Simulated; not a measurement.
# Hg2Se4SnS, a composed functional: a self-consistent calculation at fixed positions

Program: an electronic-structure code (development build), plane waves with its own PAW datasets. The cell is a crystal's, with a point defect. It was generated, and needn't be a real material.

## Input

Lengths are in Å, energies in eV and positions fractional. Keys for the starting density, mixing and convergence are left out.

```yaml
crystal:
  lattice:
    - [0.024907, 6.058732, 0.018797]
    - [6.086836, 0.024907, 0.03152]
    - [3.024343, 3.023018, -6.118738]
  atoms:
    - { symbol: Hg, position: [0.497872, 0.505004, 0.003192] }
    - { symbol: Hg, position: [0.239825, 0.763341, 0.504229] }
    - { symbol: Se, position: [0.867877, 0.287655, 0.788041] }
    - { symbol: Se, position: [0.710245, 0.666307, 0.184018] }
    - { symbol: Se, position: [0.346179, 0.893246, 0.791469] }
    - { symbol: Se, position: [0.094779, 0.112969, 0.223116] }
    - { symbol: Sn, position: [0.77207, 0.269961, 0.472422] }
    - { symbol: S, position: [0.691989, 0.822879, 0.506834] }
kpoints:
  mp_grid: { grid: [4, 4, 3], shift: [0.0, 0.0, 0.0] }
magnetization:
  spin_polarized: false
scf:
  occupations: { method: fermi_dirac, width: 0.0314 }
  lower_state_search: "off"
hamiltonian:
  pseudopotentials: { kind: paw }
  xc: { exchange: { b88: 0.51, rpbe: 0.49 }, correlation: lyp }
total_charge: 2
basis:
  ecutwfc: 420
```

## Result

- Free energy: -56521.3129 eV per cell, -7065.1641 eV per atom (its zero depends on the PAW datasets)
- Energy extrapolated to zero smearing: -56521.3070 eV per cell
- Valence electrons: 122
- k-points at the start of the run: 26
- Spin: not polarised

Electrons near each atom are the smooth valence density's integral over a sphere (radii in Å: Hg 1.40, Se 1.40, Sn 1.40, S 1.32). The spheres may overlap, only waves up to 11 Å⁻¹ are summed, and the values aren't ionic charges.

| Atom | Electrons |
|---|---|
| Hg 1 | 18.44 |
| Hg 2 | 18.34 |
| Se 3 | 14.63 |
| Se 4 | 14.71 |
| Se 5 | 14.70 |
| Se 6 | 14.79 |
| Sn 7 | 12.09 |
| S 8 | 5.10 |

Long-wave Fourier components of the smooth valence density, as its integral over the cell times exp(-iG·r), in electrons:

| h k l | d, Å | Re | Im |
|---|---|---|---|
| 0 0 1 | 6.144 | -1.21 | -1.20 |
| 0 1 0 | 5.476 | -3.80 | 8.39 |
| 1 0 0 | 5.447 | -6.37 | 2.89 |
| 0 1 1 | 5.432 | -13.7 | -3.01 |
| 1 0 1 | 5.421 | -9.33 | -1.57 |
| 1 1 1 | 4.311 | -5.23 | 1.91 |
| 1 -1 0 | 4.276 | -5.81 | 1.84 |
| 1 1 0 | 3.549 | 35.8 | -44.2 |
| 1 -1 1 | 3.515 | 31.9 | -42.4 |
| 1 1 2 | 3.510 | 30.5 | 43.5 |
| 1 -1 -1 | 3.505 | 39.5 | 41.6 |
| 0 1 -1 | 3.414 | -18.1 | -8.61 |
| 1 0 -1 | 3.403 | -20.6 | 10.5 |
| 1 0 2 | 3.384 | -17.5 | -3.39 |

This state isn't known to be the ground state.
